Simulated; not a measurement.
# Sr2InTaO6, r2SCAN: a self-consistent calculation at fixed positions

Program: an electronic-structure code (development build), plane waves with its own PAW datasets. The cell is disordered. It was generated, and needn't be a real material.

## Input

Lengths are in Å, energies in eV and positions fractional. Keys for the starting density, mixing and convergence are left out.

```yaml
crystal:
  lattice:
    - [5.335214, -0.699356, 1.25828]
    - [-0.432108, 5.230469, -1.031358]
    - [0.616267, 0.865163, 5.01302]
  atoms:
    - { symbol: Sr, position: [0.297948, 0.215491, 0.802783] }
    - { symbol: Sr, position: [0.715295, 0.287544, 0.152845] }
    - { symbol: In, position: [0.778155, 0.024285, 0.617948] }
    - { symbol: Ta, position: [0.447467, 0.720168, 0.089614] }
    - { symbol: O, position: [0.027862, 0.631111, 0.415292] }
    - { symbol: O, position: [0.876678, 0.669146, 0.791598] }
    - { symbol: O, position: [0.722203, 0.706022, 0.364605] }
    - { symbol: O, position: [0.988017, 0.408461, 0.661829] }
    - { symbol: O, position: [0.212412, 0.945328, 0.428643] }
    - { symbol: O, position: [0.016181, 0.732391, 0.109887] }
kpoints:
  mp_grid: { grid: [4, 4, 4], shift: [0.5, 0.0, 0.5] }
magnetization:
  spin_polarized: false
scf:
  occupations: { method: cold, width: 0.0114 }
  lower_state_search: "off"
hamiltonian:
  pseudopotentials: { kind: paw }
  xc: r2scan
basis:
  ecutwfc: 500
```

## Result

- Free energy: -26058.9565 eV per cell, -2605.8957 eV per atom (its zero depends on the PAW datasets)
- Energy extrapolated to zero smearing: -26058.9565 eV per cell
- Valence electrons: 82
- k-points at the start of the run: 32
- Spin: not polarised

Electrons near each atom are the smooth valence density's integral over a sphere (radii in Å: Sr 1.40, In 1.40, Ta 1.40, O 0.95). The spheres may overlap, only waves up to 11 Å⁻¹ are summed, and the values aren't ionic charges.

| Atom | Electrons |
|---|---|
| Sr 1 | 8.19 |
| Sr 2 | 8.27 |
| In 3 | 11.79 |
| Ta 4 | 10.99 |
| O 5 | 5.53 |
| O 6 | 5.53 |
| O 7 | 5.61 |
| O 8 | 5.65 |
| O 9 | 5.58 |
| O 10 | 5.56 |

Long-wave Fourier components of the smooth valence density, as the integral over the cell of the density times exp(-iG·r), in electrons:

| h k l | d, Å | Re | Im |
|---|---|---|---|
| 0 1 0 | 5.179 | 0.63 | 12.2 |
| 1 0 0 | 5.076 | 8.84 | 9.93 |
| 0 0 1 | 4.853 | -3.22 | 0.04 |
| 1 0 1 | 4.251 | -12.4 | 1.88 |
| 1 -1 0 | 4.180 | -4.97 | -3.87 |
| 0 1 1 | 3.631 | 5.54 | 5.45 |
| 1 -1 1 | 3.589 | -5.70 | 4.92 |
| 0 1 -1 | 3.458 | -19.6 | -2.81 |
| 1 1 0 | 3.245 | -6.30 | 2.73 |
| 1 0 -1 | 3.054 | -8.75 | -10.0 |
| 1 1 1 | 3.048 | -0.50 | -15.4 |
| 1 -1 -1 | 2.866 | 5.17 | -5.52 |
| 2 0 1 | 2.619 | -1.54 | 1.65 |
| 0 2 0 | 2.589 | -10.0 | -7.59 |

This state isn't known to be the ground state.
